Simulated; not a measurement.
# O9P3KNi, a composed functional: a self-consistent calculation at fixed positions

Program: an electronic-structure code (development build), plane waves with its own PAW datasets. The cell is a slab in vacuum. It was generated, and needn't be a real material.

## Input

Lengths are in Å, energies in eV and positions fractional. Keys for the starting density, mixing and convergence are left out.

```yaml
crystal:
  lattice:
    - [6.063587, 0.0, 0.0]
    - [-1.476821, -5.871059, 0.0]
    - [0.0, 0.0, 15.793718]
  atoms:
    - { symbol: O, position: [0.830777, 0.569423, 0.066809] }
    - { symbol: O, position: [0.584813, 0.883292, 0.050389] }
    - { symbol: O, position: [0.606183, 0.524271, 0.30571] }
    - { symbol: P, position: [0.974799, 0.417703, 0.048845] }
    - { symbol: P, position: [0.374497, 0.785813, 0.098888] }
    - { symbol: P, position: [0.626789, 0.722257, 0.252033] }
    - { symbol: O, position: [0.536544, 0.903852, 0.299046] }
    - { symbol: O, position: [0.242138, 0.576269, 0.039969] }
    - { symbol: O, position: [0.423856, 0.647089, 0.180067] }
    - { symbol: K, position: [0.20833, 0.170872, 0.255317] }
    - { symbol: O, position: [0.984898, 0.230685, 0.109527] }
    - { symbol: O, position: [0.233126, 0.92213, 0.120581] }
    - { symbol: O, position: [0.831518, 0.83638, 0.211848] }
    - { symbol: Ni, position: [0.909314, 0.892243, 0.084359] }
kpoints:
  mp_grid: { grid: [3, 3, 1], shift: [0.5, 0.5, 0.0] }
magnetization:
  spin_polarized: false
scf:
  occupations: { method: fermi_dirac }
  lower_state_search: "off"
hamiltonian:
  pseudopotentials: { kind: paw }
  xc: { exchange: { pbe: 0.69, b88: 0.31 }, correlation: pbesol }
basis:
  ecutwfc: 420
```

## Result

- Free energy: -14787.8214 eV per cell, -1056.2730 eV per atom (its zero depends on the PAW datasets)
- Energy extrapolated to zero smearing: -14787.6488 eV per cell
- Valence electrons: 96
- k-points at the start of the run: 5
- Spin: not polarised

Electrons near each atom are the smooth valence density's integral over a sphere (radii in Å: O 0.95, P 1.39, K 1.40, Ni 1.38). The spheres may overlap, only waves up to 11 Å⁻¹ are summed, and the values aren't ionic charges.

| Atom | Electrons |
|---|---|
| O 1 | 5.94 |
| O 2 | 5.91 |
| O 3 | 5.88 |
| P 4 | 8.37 |
| P 5 | 10.37 |
| P 6 | 10.48 |
| O 7 | 5.75 |
| O 8 | 5.94 |
| O 9 | 6.00 |
| K 10 | 7.81 |
| O 11 | 5.87 |
| O 12 | 6.09 |
| O 13 | 6.00 |
| Ni 14 | 17.69 |

Long-wave Fourier components of the smooth valence density, as the integral over the cell of the density times exp(-iG·r), in electrons:

| h k l | d, Å | Re | Im |
|---|---|---|---|
| 0 0 1 | 15.794 | 49.1 | -62.7 |
| 0 0 2 | 7.897 | -2.08 | -42.4 |
| 1 0 0 | 5.880 | 6.09 | 6.67 |
| 0 1 0 | 5.871 | 11.7 | 28.1 |
| 1 0 1 | 5.511 | 21.1 | 4.50 |
| 1 0 -1 | 5.511 | 13.9 | 1.26 |
| 0 1 1 | 5.503 | 24.0 | 7.90 |
| 0 1 -1 | 5.503 | -9.99 | 27.0 |
| 0 0 3 | 5.265 | 4.64 | -22.3 |
| 1 -1 0 | 4.778 | 20.1 | 12.7 |
| 1 0 2 | 4.716 | 16.9 | -17.3 |
| 1 0 -2 | 4.716 | 15.0 | 22.3 |
| 0 1 2 | 4.712 | 13.6 | -7.93 |
| 0 1 -2 | 4.712 | -18.5 | 14.4 |

This state isn't known to be the ground state. Spin polarisation was switched off, and a magnetic state may lie much lower.
